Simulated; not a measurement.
# DyBrBi2O4, r2SCAN: a self-consistent calculation at fixed positions

Program: an electronic-structure code (development build), plane waves with its own PAW datasets. The cell is strained, with displaced atoms. It was generated, and needn't be a real material.

## Input

Lengths are in Å, energies in eV and positions fractional. Keys for the starting density, mixing and convergence are left out.

```yaml
crystal:
  lattice:
    - [3.961148, 0.037076, 0.086235]
    - [0.037076, 3.929673, 0.038562]
    - [0.203632, 0.091059, 9.283499]
  atoms:
    - { symbol: Dy, position: [0.03222, 0.002766, 0.997721] }
    - { symbol: Br, position: [0.006304, 0.99604, 0.49269] }
    - { symbol: Bi, position: [0.505348, 0.509808, 0.731119] }
    - { symbol: Bi, position: [0.523593, 0.519877, 0.26798] }
    - { symbol: O, position: [0.49503, 0.990159, 0.85082] }
    - { symbol: O, position: [0.99572, 0.502385, 0.854474] }
    - { symbol: O, position: [0.511809, 0.996789, 0.151092] }
    - { symbol: O, position: [0.985628, 0.499447, 0.147541] }
kpoints:
  mp_grid: { grid: [5, 5, 2], shift: [0.0, 0.5, 0.0] }
magnetization:
  spin_polarized: false
scf:
  occupations: { method: fermi_dirac }
  lower_state_search: standard
hamiltonian:
  pseudopotentials: { kind: paw }
  xc: r2scan
basis:
  ecutwfc: 500
```

## Result

- Free energy: -40508.7657 eV per cell, -5063.5957 eV per atom (its zero depends on the PAW datasets)
- Energy extrapolated to zero smearing: -40508.6394 eV per cell
- Valence electrons: 81
- k-points at the start of the run: 26
- Spin: not polarised

Electrons near each atom are the smooth valence density's integral over a sphere (radii in Å: Dy 1.40, Br 1.40, Bi 1.40, O 0.95). The spheres may overlap, only waves up to 11 Å⁻¹ are summed, and the values aren't ionic charges.

| Atom | Electrons |
|---|---|
| Dy 1 | 17.80 |
| Br 2 | 6.09 |
| Bi 3 | 12.63 |
| Bi 4 | 12.72 |
| O 5 | 5.72 |
| O 6 | 5.69 |
| O 7 | 5.71 |
| O 8 | 5.72 |

Long-wave Fourier components of the smooth valence density, as the integral over the cell of the density times exp(-iG·r), in electrons:

| h k l | d, Å | Re | Im |
|---|---|---|---|
| 0 0 1 | 9.276 | 23.1 | -0.15 |
| 0 0 2 | 4.638 | -6.75 | 0.86 |
| 1 0 0 | 3.958 | -0.80 | -0.54 |
| 0 1 0 | 3.929 | -0.51 | 2.14 |
| 1 0 1 | 3.699 | 14.3 | -2.46 |
| 0 1 1 | 3.643 | 12.7 | -0.26 |
| 0 1 -1 | 3.593 | 12.0 | -0.23 |
| 1 0 -1 | 3.584 | 10.7 | -2.32 |
| 0 0 3 | 3.092 | -2.04 | 0.50 |
| 1 0 2 | 3.077 | 32.2 | -3.55 |
| 0 1 2 | 3.026 | 30.1 | -0.95 |
| 0 1 -2 | 2.970 | 30.3 | -2.33 |
| 1 0 -2 | 2.948 | 29.6 | -4.81 |
| 1 1 0 | 2.814 | 11.1 | -5.93 |

This state isn't known to be the ground state. Spin polarisation was switched off, and a magnetic state may lie much lower.
